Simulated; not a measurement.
# Br4Se4, r2SCAN: a self-consistent calculation at fixed positions

Program: an electronic-structure code (development build), plane waves with its own PAW datasets. The cell is strained, with displaced atoms. It was generated, and needn't be a real material.

## Input

Lengths are in Å, energies in eV and positions fractional. Keys for the starting density, mixing and convergence are left out.

```yaml
crystal:
  lattice:
    - [-14.229104, -0.151448, -0.040888]
    - [-0.028584, -3.474613, 2.710474]
    - [0.044013, 3.443894, 2.671452]
  atoms:
    - { symbol: Br, position: [0.826861, 0.950899, 0.067211] }
    - { symbol: Br, position: [0.169472, 0.06638, 0.921845] }
    - { symbol: Br, position: [0.670631, 0.461313, 0.568273] }
    - { symbol: Br, position: [0.336212, 0.549895, 0.442758] }
    - { symbol: Se, position: [0.944329, 0.179192, 0.443114] }
    - { symbol: Se, position: [0.051807, 0.438325, 0.168031] }
    - { symbol: Se, position: [0.555021, 0.695175, 0.91688] }
    - { symbol: Se, position: [0.449572, 0.938831, 0.674226] }
kpoints:
  mp_grid: { grid: [2, 4, 4], shift: [0.0, 0.5, 0.5] }
magnetization:
  spin_polarized: false
scf:
  occupations: { method: gaussian, width: 0.0884 }
  lower_state_search: "off"
hamiltonian:
  pseudopotentials: { kind: paw }
  xc: r2scan
basis:
  ecutwfc: 500
```

## Result

- Free energy: -33084.5502 eV per cell, -4135.5688 eV per atom (its zero depends on the PAW datasets)
- Energy extrapolated to zero smearing: -33084.5502 eV per cell
- Valence electrons: 92
- k-points at the start of the run: 16
- Spin: not polarised

Electrons near each atom are the smooth valence density's integral over a sphere (radii in Å: Br 1.40, Se 1.40). The spheres may overlap, only waves up to 11 Å⁻¹ are summed, and the values aren't ionic charges.

| Atom | Electrons |
|---|---|
| Br 1 | 6.02 |
| Br 2 | 5.99 |
| Br 3 | 6.07 |
| Br 4 | 6.02 |
| Se 5 | 14.84 |
| Se 6 | 14.81 |
| Se 7 | 15.05 |
| Se 8 | 14.99 |

Long-wave Fourier components of the smooth valence density, as its integral over the cell times exp(-iG·r), in electrons:

| h k l | d, Å | Re | Im |
|---|---|---|---|
| 1 0 0 | 14.226 | -0.36 | 0.99 |
| 2 0 0 | 7.113 | 33.5 | 0.00 |
| 3 0 0 | 4.742 | -0.42 | 0.19 |
| 0 1 0 | 4.271 | 0.93 | 0.33 |
| 0 0 1 | 4.224 | -0.68 | 2.69 |
| 1 1 0 | 4.100 | -6.05 | -30.7 |
| 1 -1 0 | 4.081 | -4.48 | 31.8 |
| 1 0 -1 | 4.069 | -2.37 | 30.6 |
| 1 0 1 | 4.030 | -2.76 | -31.1 |
| 2 1 0 | 3.675 | 5.50 | 19.6 |
| 2 0 -1 | 3.660 | 0.32 | -22.2 |
| 2 -1 0 | 3.648 | -3.95 | 18.4 |
| 2 0 1 | 3.604 | -1.45 | -19.2 |
| 4 0 0 | 3.557 | 4.42 | 0.11 |

This state isn't known to be the ground state.
